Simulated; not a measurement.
# Ag5S4PLi2, r2SCAN: a self-consistent calculation at fixed positions

Program: an electronic-structure code (development build), plane waves with its own PAW datasets. The cell is a known structure type with other elements put in, then strained and with its atoms displaced. It was generated, and needn't be a real material.

## Input

Lengths are in Å, energies in eV and positions fractional. Keys for the starting density, mixing and convergence are left out.

```yaml
crystal:
  lattice:
    - [-7.296828, -0.037798, 0.139025]
    - [-0.117723, -0.110526, 6.346087]
    - [-0.030488, 5.322536, 3.075062]
  atoms:
    - { symbol: Ag, position: [0.49592, 0.400745, 0.011717] }
    - { symbol: Ag, position: [0.778534, 0.686346, 0.384655] }
    - { symbol: Ag, position: [0.223824, 0.069631, 0.61657] }
    - { symbol: Ag, position: [0.209272, 0.715942, 0.371442] }
    - { symbol: Ag, position: [0.804205, 0.040015, 0.644821] }
    - { symbol: S, position: [0.991851, 0.419252, 0.691232] }
    - { symbol: S, position: [0.016938, 0.119456, 0.289135] }
    - { symbol: P, position: [0.994865, 0.467489, 0.979831] }
    - { symbol: S, position: [0.199681, 0.650879, 0.987001] }
    - { symbol: S, position: [0.777917, 0.64411, 0.974246] }
    - { symbol: Li, position: [0.50817, 0.950055, 0.318869] }
    - { symbol: Li, position: [0.489041, 0.302415, 0.646422] }
kpoints:
  mp_grid: { grid: [3, 3, 4], shift: [0.0, 0.5, 0.5] }
magnetization:
  spin_polarized: false
scf:
  occupations: { method: fermi_dirac }
  lower_state_search: "off"
hamiltonian:
  pseudopotentials: { kind: paw }
  xc: r2scan
basis:
  ecutwfc: 500
```

## Result

- Free energy: -42810.2527 eV per cell, -3567.5211 eV per atom (its zero depends on the PAW datasets)
- Energy extrapolated to zero smearing: -42810.1933 eV per cell
- Valence electrons: 130
- k-points at the start of the run: 18
- Spin: not polarised

Electrons near each atom are the smooth valence density's integral over a sphere (radii in Å: Ag 1.40, S 1.32, P 1.39, Li 1.40). The spheres may overlap, only waves up to 11 Å⁻¹ are summed, and the values aren't ionic charges.

| Atom | Electrons |
|---|---|
| Ag 1 | 17.99 |
| Ag 2 | 18.05 |
| Ag 3 | 18.06 |
| Ag 4 | 18.00 |
| Ag 5 | 18.06 |
| S 6 | 5.70 |
| S 7 | 5.52 |
| P 8 | 6.15 |
| S 9 | 5.65 |
| S 10 | 5.77 |
| Li 11 | 2.69 |
| Li 12 | 2.59 |

Long-wave Fourier components of the smooth valence density, as its integral over the cell times exp(-iG·r), in electrons:

| h k l | d, Å | Re | Im |
|---|---|---|---|
| 1 0 0 | 7.293 | 10.4 | -0.98 |
| 0 1 0 | 5.547 | -0.60 | 10.4 |
| 0 1 1 | 5.378 | -6.17 | 4.29 |
| 0 0 1 | 5.375 | -22.3 | 1.07 |
| 1 1 0 | 4.497 | 9.07 | 7.99 |
| 1 1 1 | 4.385 | 9.33 | 10.4 |
| 1 0 -1 | 4.346 | -17.6 | -1.74 |
| 1 -1 0 | 4.337 | 14.7 | -13.5 |
| 1 0 1 | 4.307 | -23.1 | 4.18 |
| 1 -1 -1 | 4.274 | 10.1 | -7.85 |
| 2 0 0 | 3.646 | -28.9 | 2.15 |
| 0 2 1 | 3.170 | 3.86 | 56.5 |
| 0 1 -1 | 3.168 | -50.5 | -30.6 |
| 2 1 0 | 3.101 | -18.9 | -28.1 |

This state isn't known to be the ground state.
